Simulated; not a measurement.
# Pt, a composed functional: a self-consistent calculation at fixed positions

Program: an electronic-structure code (development build), plane waves with its own PAW datasets. The system is an isolated atom, molecule or cluster in a periodic box.

## Input

Lengths are in Å, energies in eV and positions fractional. Keys for the starting density, mixing and convergence are left out.

```yaml
crystal:
  lattice:
    - [11.337576, 0.0, 0.0]
    - [0.0, 11.380501, 0.0]
    - [0.0, 0.0, 9.659806]
  atoms:
    - { symbol: Pt, position: [0.856046, 0.105719, 0.803763] }
kpoints:
  mp_grid: { grid: [1, 1, 1], shift: [0.0, 0.0, 0.0] }
magnetization:
  spin_polarized: false
scf:
  occupations: { method: cold, width: 0.0678 }
  lower_state_search: "off"
hamiltonian:
  pseudopotentials: { kind: paw }
  xc:
    exchange: { pbe: { weight: 1.0, kappa: 1.148, mu: 0.2146 } }
    correlation: pbesol
basis:
  ecutwfc: 420
```

## Result

- Free energy: -12533.2773 eV per cell, -12533.2773 eV per atom (its zero depends on the PAW datasets)
- Energy extrapolated to zero smearing: -12533.2780 eV per cell
- Valence electrons: 18
- k-points at the start of the run: 1
- Spin: not polarised

Electrons near each atom are the smooth valence density's integral over a sphere (radii in Å: Pt 1.40). The spheres may overlap, only waves up to 11 Å⁻¹ are summed, and the values aren't ionic charges.

| Atom | Electrons |
|---|---|
| Pt 1 | 16.54 |

Long-wave Fourier components of the smooth valence density, as its integral over the cell times exp(-iG·r), in electrons:

| h k l | d, Å | Re | Im |
|---|---|---|---|
| 0 1 0 | 11.380 | 13.6 | -10.7 |
| 1 0 0 | 11.338 | 10.7 | 13.6 |
| 0 0 1 | 9.660 | 5.65 | 16.1 |
| 1 1 0 | 8.032 | 16.2 | 3.96 |
| 1 -1 0 | 8.032 | 0.03 | 16.7 |
| 0 1 1 | 7.364 | 13.8 | 8.84 |
| 0 1 -1 | 7.364 | -5.26 | -15.5 |
| 1 0 1 | 7.353 | -8.81 | 13.8 |
| 1 0 -1 | 7.353 | 15.5 | -5.29 |
| 1 1 1 | 6.176 | 1.54 | 15.7 |
| 1 1 -1 | 6.176 | 8.64 | -13.2 |
| 1 -1 1 | 6.176 | -14.9 | 5.27 |
| 1 -1 -1 | 6.176 | 14.9 | 5.21 |
| 0 2 0 | 5.690 | 3.71 | -15.0 |

This state isn't known to be the ground state.
